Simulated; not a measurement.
# NBiCa3, r2SCAN: a self-consistent calculation at fixed positions

Program: an electronic-structure code (development build), plane waves with its own PAW datasets. The cell is a known structure type with other elements put in, at an estimated volume, with no exact symmetry. It was generated, and needn't be a real material.

## Input

Lengths are in Å, energies in eV and positions fractional. Keys for the starting density, mixing and convergence are left out.

```yaml
crystal:
  lattice:
    - [4.88803373, -0.00900478, 0.00173426]
    - [-0.00900478, 4.88093248, 0.00579371]
    - [0.00173426, 0.00579371, 4.89259998]
  atoms:
    - { symbol: "N", position: [0.506278, 0.506281, 0.494875] }
    - { symbol: Bi, position: [0.990861, 0.998773, 0.987286] }
    - { symbol: Ca, position: [0.981198, 0.495653, 0.497402] }
    - { symbol: Ca, position: [0.497432, 0.004222, 0.493934] }
    - { symbol: Ca, position: [0.512479, 0.483297, 0.955775] }
kpoints:
  mp_grid: { grid: [4, 4, 4], shift: [0.0, 0.5, 0.5] }
magnetization:
  spin_polarized: false
scf:
  occupations: { method: gaussian, width: 0.0269 }
  lower_state_search: "off"
hamiltonian:
  pseudopotentials: { kind: paw }
  xc: r2scan
basis:
  ecutwfc: 500
```

## Result

- Free energy: -18266.7805 eV per cell, -3653.3561 eV per atom (its zero depends on the PAW datasets)
- Energy extrapolated to zero smearing: -18266.7805 eV per cell
- Valence electrons: 50
- k-points at the start of the run: 32
- Spin: not polarised

Electrons near each atom are the smooth valence density's integral over a sphere (radii in Å: N 1.02, Bi 1.40, Ca 1.40). The spheres may overlap, only waves up to 11 Å⁻¹ are summed, and the values aren't ionic charges.

| Atom | Electrons |
|---|---|
| N 1 | 4.80 |
| Bi 2 | 13.04 |
| Ca 3 | 8.53 |
| Ca 4 | 8.52 |
| Ca 5 | 8.56 |

Long-wave Fourier components of the smooth valence density, as the integral over the cell of the density times exp(-iG·r), in electrons:

| h k l | d, Å | Re | Im |
|---|---|---|---|
| 0 0 1 | 4.893 | -0.96 | 2.47 |
| 1 0 0 | 4.888 | -0.69 | 2.24 |
| 0 1 0 | 4.881 | -0.62 | -0.94 |
| 1 -1 0 | 3.460 | 6.92 | -1.52 |
| 0 1 1 | 3.459 | 7.40 | -1.37 |
| 1 0 1 | 3.459 | 7.07 | -0.51 |
| 1 0 -1 | 3.457 | 7.39 | 0.91 |
| 0 1 -1 | 3.451 | 7.04 | 0.59 |
| 1 1 0 | 3.447 | 7.01 | -0.40 |
| 1 -1 -1 | 2.827 | 19.4 | -2.07 |
| 1 -1 1 | 2.824 | 19.9 | 2.35 |
| 1 1 1 | 2.821 | 19.6 | 3.83 |
| 1 1 -1 | 2.815 | 19.7 | -0.63 |
| 0 0 2 | 2.446 | 22.0 | 4.01 |

This state isn't known to be the ground state.
